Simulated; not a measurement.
# Sr4Pd4Al2, a composed functional: a self-consistent calculation at fixed positions

Program: an electronic-structure code (development build), plane waves with its own PAW datasets. The cell matches entry 1561386 of the Crystallography Open Database, at 0.995 times its volume per atom.

## Input

Lengths are in Å, energies in eV and positions fractional. Keys for the starting density, mixing and convergence are left out.

```yaml
crystal:
  lattice:
    - [-5.198981, 0.0, 3.017051]
    - [5.198981, 0.0, 3.017051]
    - [0.0, 7.778827, 3.017051]
  atoms:
    - { symbol: Sr, position: [0.30638, 0.6416, 0.09872] }
    - { symbol: Sr, position: [0.74032, 0.4051, 0.90128] }
    - { symbol: Sr, position: [0.3916, 0.55638, 0.59872] }
    - { symbol: Sr, position: [0.1551, 0.99032, 0.40128] }
    - { symbol: Pd, position: [0.74642, 0.069, 0.24458] }
    - { symbol: Pd, position: [0.31358, 0.991, 0.75542] }
    - { symbol: Pd, position: [0.819, 0.99642, 0.74458] }
    - { symbol: Pd, position: [0.741, 0.56358, 0.25542] }
    - { symbol: Al, position: [0.0, 0.0, 0.0] }
    - { symbol: Al, position: [0.75, 0.25, 0.5] }
kpoints:
  mp_grid: { grid: [4, 4, 3], shift: [0.5, 0.5, 0.0] }
magnetization:
  spin_polarized: false
scf:
  occupations: { method: fermi_dirac }
  lower_state_search: "off"
hamiltonian:
  pseudopotentials: { kind: paw }
  xc:
    exchange: { pbe: { weight: 1.0, kappa: 1.088, mu: 0.1844 } }
    correlation: pbesol
basis:
  ecutwfc: 420
```

## Result

- Free energy: -43039.9895 eV per cell, -4303.9989 eV per atom (its zero depends on the PAW datasets)
- Energy extrapolated to zero smearing: -43039.9011 eV per cell
- Valence electrons: 118
- k-points at the start of the run: 16
- Spin: not polarised

Electrons near each atom are the smooth valence density's integral over a sphere (radii in Å: Sr 1.40, Pd 1.40, Al 1.40). The spheres may overlap, only waves up to 11 Å⁻¹ are summed, and the values aren't ionic charges.

| Atom | Electrons |
|---|---|
| Sr 1 | 8.07 |
| Sr 2 | 8.07 |
| Sr 3 | 8.07 |
| Sr 4 | 8.07 |
| Pd 5 | 17.32 |
| Pd 6 | 17.32 |
| Pd 7 | 17.32 |
| Pd 8 | 17.32 |
| Al 9 | 2.18 |
| Al 10 | 2.18 |

Long-wave Fourier components of the smooth valence density, as its integral over the cell times exp(-iG·r), in electrons:

| h k l | d, Å | Re | Im |
|---|---|---|---|
| 0 1 0 | 4.948 | 22.1 | 3.47 |
| 0 1 1 | 4.948 | -3.48 | 22.1 |
| 1 0 0 | 4.948 | -3.47 | 22.1 |
| 1 0 1 | 4.948 | 22.1 | 3.48 |
| 1 -1 1 | 4.322 | -8.95 | 0.00 |
| 1 -1 -1 | 4.322 | -8.95 | 0.00 |
| 0 0 2 | 3.889 | -45.1 | 0.00 |
| 0 1 2 | 3.679 | -20.2 | 7.26 |
| 0 1 -1 | 3.679 | -7.26 | -20.2 |
| 1 0 2 | 3.679 | -7.26 | -20.2 |
| 1 0 -1 | 3.679 | -20.2 | 7.26 |
| 1 -1 2 | 3.114 | 18.7 | 0.01 |
| 1 -1 -2 | 3.114 | -18.7 | 0.01 |
| 1 -2 0 | 2.951 | -7.61 | 7.28 |

This state isn't known to be the ground state.
